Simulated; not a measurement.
# Sn4Fe4Sc4, PBE: a self-consistent calculation at fixed positions

Program: an electronic-structure code (development build), plane waves with its own PAW datasets. The cell is a known structure type with other elements put in, then strained and with its atoms displaced. It was generated, and needn't be a real material.

## Input

Lengths are in Å, energies in eV and positions fractional. Keys for the starting density, mixing and convergence are left out.

```yaml
crystal:
  lattice:
    - [6.51767, 0.045793, -0.007351]
    - [0.02995, 4.306488, 0.009612]
    - [-0.008362, 0.016718, 7.49283]
  atoms:
    - { symbol: Sn, position: [0.230645, 0.248134, 0.61179] }
    - { symbol: Sn, position: [0.286413, 0.744881, 0.068368] }
    - { symbol: Sn, position: [0.704442, 0.230292, 0.920768] }
    - { symbol: Sn, position: [0.805356, 0.796719, 0.437765] }
    - { symbol: Fe, position: [0.770685, 0.280025, 0.574973] }
    - { symbol: Fe, position: [0.709573, 0.73552, 0.045874] }
    - { symbol: Fe, position: [0.274373, 0.235655, 0.938512] }
    - { symbol: Fe, position: [0.226811, 0.729589, 0.453436] }
    - { symbol: Sc, position: [0.557562, 0.221286, 0.284448] }
    - { symbol: Sc, position: [0.960322, 0.72471, 0.786924] }
    - { symbol: Sc, position: [0.034672, 0.2419, 0.224216] }
    - { symbol: Sc, position: [0.503989, 0.709647, 0.749345] }
kpoints:
  mp_grid: { grid: [3, 4, 3], shift: [0.5, 0.0, 0.0] }
magnetization:
  spin_polarized: false
scf:
  occupations: { method: fermi_dirac }
  lower_state_search: "off"
hamiltonian:
  pseudopotentials: { kind: paw }
  xc: pbe
basis:
  ecutwfc: 420
```

## Result

- Free energy: -50561.9200 eV per cell, -4213.4933 eV per atom (its zero depends on the PAW datasets)
- Energy extrapolated to zero smearing: -50561.6787 eV per cell
- Valence electrons: 164
- k-points at the start of the run: 19
- Spin: not polarised

Electrons near each atom are the smooth valence density's integral over a sphere (radii in Å: Sn 1.40, Fe 1.40, Sc 1.40). The spheres may overlap, only waves up to 11 Å⁻¹ are summed, and the values aren't ionic charges.

| Atom | Electrons |
|---|---|
| Sn 1 | 12.61 |
| Sn 2 | 12.68 |
| Sn 3 | 12.80 |
| Sn 4 | 12.69 |
| Fe 5 | 15.99 |
| Fe 6 | 16.08 |
| Fe 7 | 16.09 |
| Fe 8 | 15.74 |
| Sc 9 | 9.64 |
| Sc 10 | 9.75 |
| Sc 11 | 9.58 |
| Sc 12 | 9.82 |

Long-wave Fourier components of the smooth valence density, as its integral over the cell times exp(-iG·r), in electrons:

| h k l | d, Å | Re | Im |
|---|---|---|---|
| 0 0 1 | 7.493 | 3.54 | 8.16 |
| 1 0 0 | 6.517 | -2.39 | 2.86 |
| 1 0 -1 | 4.923 | -12.6 | 0.40 |
| 1 0 1 | 4.912 | -14.3 | -2.68 |
| 0 1 0 | 4.306 | -1.64 | -0.39 |
| 0 0 2 | 3.746 | 30.2 | 0.84 |
| 0 1 1 | 3.741 | 8.40 | -4.21 |
| 0 1 -1 | 3.726 | -5.84 | 5.63 |
| 1 1 0 | 3.616 | -0.51 | 1.87 |
| 1 -1 0 | 3.570 | 0.76 | 0.01 |
| 1 1 1 | 3.260 | -14.4 | -9.82 |
| 2 0 0 | 3.259 | -52.0 | -4.48 |
| 1 1 -1 | 3.253 | -18.6 | -3.18 |
| 1 0 -2 | 3.251 | -2.08 | 0.53 |

This state isn't known to be the ground state.
